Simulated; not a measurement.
# LiCs2F6Ga, a composed functional: a self-consistent calculation at fixed positions

Program: an electronic-structure code (development build), plane waves with its own PAW datasets. The cell is a slab in vacuum. It was generated, and needn't be a real material.

## Input

Lengths are in Å, energies in eV and positions fractional. Keys for the starting density, mixing and convergence are left out.

```yaml
crystal:
  lattice:
    - [6.380085, 0.0, 0.0]
    - [2.964466, 5.465929, 0.0]
    - [0.0, 0.0, 13.516079]
  atoms:
    - { symbol: Li, position: [0.05269, 0.004499, 0.028844] }
    - { symbol: Cs, position: [0.355643, 0.306436, 0.328512] }
    - { symbol: Cs, position: [0.675603, 0.67333, 0.124327] }
    - { symbol: F, position: [0.163637, 0.090996, 0.136578] }
    - { symbol: F, position: [0.745321, 0.099753, 0.134419] }
    - { symbol: F, position: [0.152938, 0.729729, 0.121898] }
    - { symbol: F, position: [0.311309, 0.899008, 0.327629] }
    - { symbol: F, position: [0.923908, 0.851789, 0.30621] }
    - { symbol: F, position: [0.911485, 0.240451, 0.31694] }
    - { symbol: Ga, position: [0.054568, 0.994162, 0.233103] }
kpoints:
  mp_grid: { grid: [3, 4, 1], shift: [0.0, 0.5, 0.0] }
magnetization:
  spin_polarized: false
scf:
  occupations: { method: fermi_dirac, width: 0.0126 }
  lower_state_search: "off"
hamiltonian:
  pseudopotentials: { kind: paw }
  xc:
    exchange: { pbe: { weight: 1.0, kappa: 0.705, mu: 0.206 } }
    correlation: pbe
basis:
  ecutwfc: 420
```

## Result

- Free energy: -20138.3490 eV per cell, -2013.8349 eV per atom (its zero depends on the PAW datasets)
- Energy extrapolated to zero smearing: -20138.3490 eV per cell
- Valence electrons: 76
- k-points at the start of the run: 6
- Spin: not polarised

Electrons near each atom are the smooth valence density's integral over a sphere (radii in Å: Li 1.40, Cs 1.40, F 0.96, Ga 1.40). The spheres may overlap, only waves up to 11 Å⁻¹ are summed, and the values aren't ionic charges.

| Atom | Electrons |
|---|---|
| Li 1 | 3.14 |
| Cs 2 | 6.69 |
| Cs 3 | 6.67 |
| F 4 | 6.82 |
| F 5 | 6.67 |
| F 6 | 6.70 |
| F 7 | 6.70 |
| F 8 | 6.74 |
| F 9 | 6.75 |
| Ga 10 | 13.86 |

Long-wave Fourier components of the smooth valence density, as its integral over the cell times exp(-iG·r), in electrons:

| h k l | d, Å | Re | Im |
|---|---|---|---|
| 0 0 1 | 13.516 | 11.6 | -61.1 |
| 0 0 2 | 6.758 | -28.0 | -9.82 |
| 1 0 0 | 5.608 | 22.1 | -7.86 |
| 0 1 0 | 5.466 | 28.2 | 1.84 |
| 1 1 0 | 5.411 | 21.0 | -5.69 |
| 1 0 1 | 5.180 | -2.05 | -17.0 |
| 1 0 -1 | 5.180 | 11.2 | 21.1 |
| 0 1 1 | 5.067 | 5.39 | -18.8 |
| 0 1 -1 | 5.067 | 4.26 | 28.9 |
| 1 1 1 | 5.023 | 0.75 | -18.7 |
| 1 1 -1 | 5.023 | 9.89 | 16.4 |
| 0 0 3 | 4.505 | 3.37 | -1.12 |
| 1 0 2 | 4.316 | -9.75 | -0.43 |
| 1 0 -2 | 4.316 | -15.9 | 7.83 |

This state isn't known to be the ground state.
